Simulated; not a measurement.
# C6H12Cl6F6, a composed functional: a self-consistent calculation at fixed positions

Program: an electronic-structure code (development build), plane waves with its own PAW datasets. The cell is a slab in vacuum. It was generated, and needn't be a real material.

## Input

Lengths are in Å, energies in eV and positions fractional. Keys for the starting density, mixing and convergence are left out.

```yaml
crystal:
  lattice:
    - [4.173208, 0.0, 0.0]
    - [0.004546, 6.784328, 0.0]
    - [0.0, 0.0, 26.332437]
  atoms:
    - { symbol: C, position: [0.149358, 0.11898, 0.062458] }
    - { symbol: C, position: [0.163116, 0.877908, 0.241917] }
    - { symbol: C, position: [0.138785, 0.645948, 0.426946] }
    - { symbol: C, position: [0.659362, 0.662045, 0.12014] }
    - { symbol: C, position: [0.649179, 0.426852, 0.29891] }
    - { symbol: C, position: [0.649832, 0.18972, 0.479441] }
    - { symbol: H, position: [0.401287, 0.080876, 0.05306] }
    - { symbol: H, position: [0.393512, 0.849099, 0.232239] }
    - { symbol: H, position: [0.398938, 0.616207, 0.41524] }
    - { symbol: H, position: [0.874872, 0.68687, 0.129336] }
    - { symbol: H, position: [0.897207, 0.447992, 0.310697] }
    - { symbol: H, position: [0.895848, 0.224093, 0.489781] }
    - { symbol: H, position: [0.107906, 0.124367, 0.104715] }
    - { symbol: H, position: [0.113353, 0.905954, 0.288112] }
    - { symbol: H, position: [0.110673, 0.664674, 0.467952] }
    - { symbol: H, position: [0.61837, 0.639204, 0.075816] }
    - { symbol: H, position: [0.621408, 0.409726, 0.259303] }
    - { symbol: H, position: [0.620847, 0.189543, 0.441893] }
    - { symbol: Cl, position: [0.000778, 0.327298, 0.031164] }
    - { symbol: Cl, position: [0.005342, 0.089562, 0.21251] }
    - { symbol: Cl, position: [0.000294, 0.86007, 0.394789] }
    - { symbol: Cl, position: [0.516654, 0.441473, 0.148575] }
    - { symbol: Cl, position: [0.505423, 0.208405, 0.334062] }
    - { symbol: Cl, position: [0.531189, 0.988562, 0.5137] }
    - { symbol: F, position: [0.971856, 0.953116, 0.050091] }
    - { symbol: F, position: [0.967945, 0.721406, 0.227074] }
    - { symbol: F, position: [0.97247, 0.502711, 0.408719] }
    - { symbol: F, position: [0.446771, 0.815264, 0.132037] }
    - { symbol: F, position: [0.456204, 0.581954, 0.313969] }
    - { symbol: F, position: [0.460339, 0.344544, 0.495056] }
kpoints:
  mp_grid: { grid: [4, 3, 1], shift: [0.0, 0.0, 0.0] }
magnetization:
  spin_polarized: false
scf:
  occupations: { method: fermi_dirac, width: 0.078 }
  lower_state_search: "off"
hamiltonian:
  pseudopotentials: { kind: paw }
  xc:
    exchange: { pbe: { weight: 1.0, kappa: 1.179, mu: 0.263 } }
    correlation: lda
basis:
  ecutwfc: 420
```

## Result

- Free energy: -13355.9409 eV per cell, -445.1980 eV per atom (its zero depends on the PAW datasets)
- Energy extrapolated to zero smearing: -13355.9409 eV per cell
- Valence electrons: 120
- k-points at the start of the run: 7
- Spin: not polarised

Electrons near each atom are the smooth valence density's integral over a sphere (radii in Å: C 1.06, H 0.66, Cl 1.28, F 0.96). The spheres may overlap, only waves up to 11 Å⁻¹ are summed, and the values aren't ionic charges.

| Atom | Electrons |
|---|---|
| C 1 | 4.67 |
| C 2 | 4.62 |
| C 3 | 5.03 |
| C 4 | 4.70 |
| C 5 | 4.66 |
| C 6 | 4.93 |
| H 7 | 0.87 |
| H 8 | 1.00 |
| H 9 | 0.84 |
| H 10 | 1.10 |
| H 11 | 0.90 |
| H 12 | 0.91 |
| H 13 | 0.86 |
| H 14 | 0.74 |
| H 15 | 0.90 |
| H 16 | 0.79 |
| H 17 | 0.94 |
| H 18 | 1.03 |
| Cl 19 | 6.39 |
| Cl 20 | 6.40 |
| Cl 21 | 6.39 |
| Cl 22 | 6.38 |
| Cl 23 | 6.31 |
| Cl 24 | 6.44 |
| F 25 | 6.83 |
| F 26 | 6.83 |
| F 27 | 6.95 |
| F 28 | 6.82 |
| F 29 | 6.83 |
| F 30 | 6.85 |

Long-wave Fourier components of the smooth valence density, as its integral over the cell times exp(-iG·r), in electrons:

| h k l | d, Å | Re | Im |
|---|---|---|---|
| 0 0 1 | 26.332 | -9.49 | -69.3 |
| 0 0 2 | 13.166 | 9.68 | -3.01 |
| 0 0 3 | 8.777 | -9.62 | -21.7 |
| 0 1 0 | 6.784 | -1.31 | 2.39 |
| 0 0 4 | 6.583 | 7.86 | -5.09 |
| 0 1 1 | 6.570 | 18.5 | 9.74 |
| 0 1 -1 | 6.570 | -1.71 | -0.57 |
| 0 1 2 | 6.031 | 9.71 | -27.8 |
| 0 1 -2 | 6.031 | 2.56 | -2.16 |
| 0 1 3 | 5.368 | -4.37 | -0.97 |
| 0 1 -3 | 5.368 | -5.49 | -7.53 |
| 0 0 5 | 5.266 | -9.84 | -11.9 |
| 0 1 4 | 4.724 | 0.34 | -19.1 |
| 0 1 -4 | 4.724 | 20.3 | -9.14 |

This state isn't known to be the ground state.
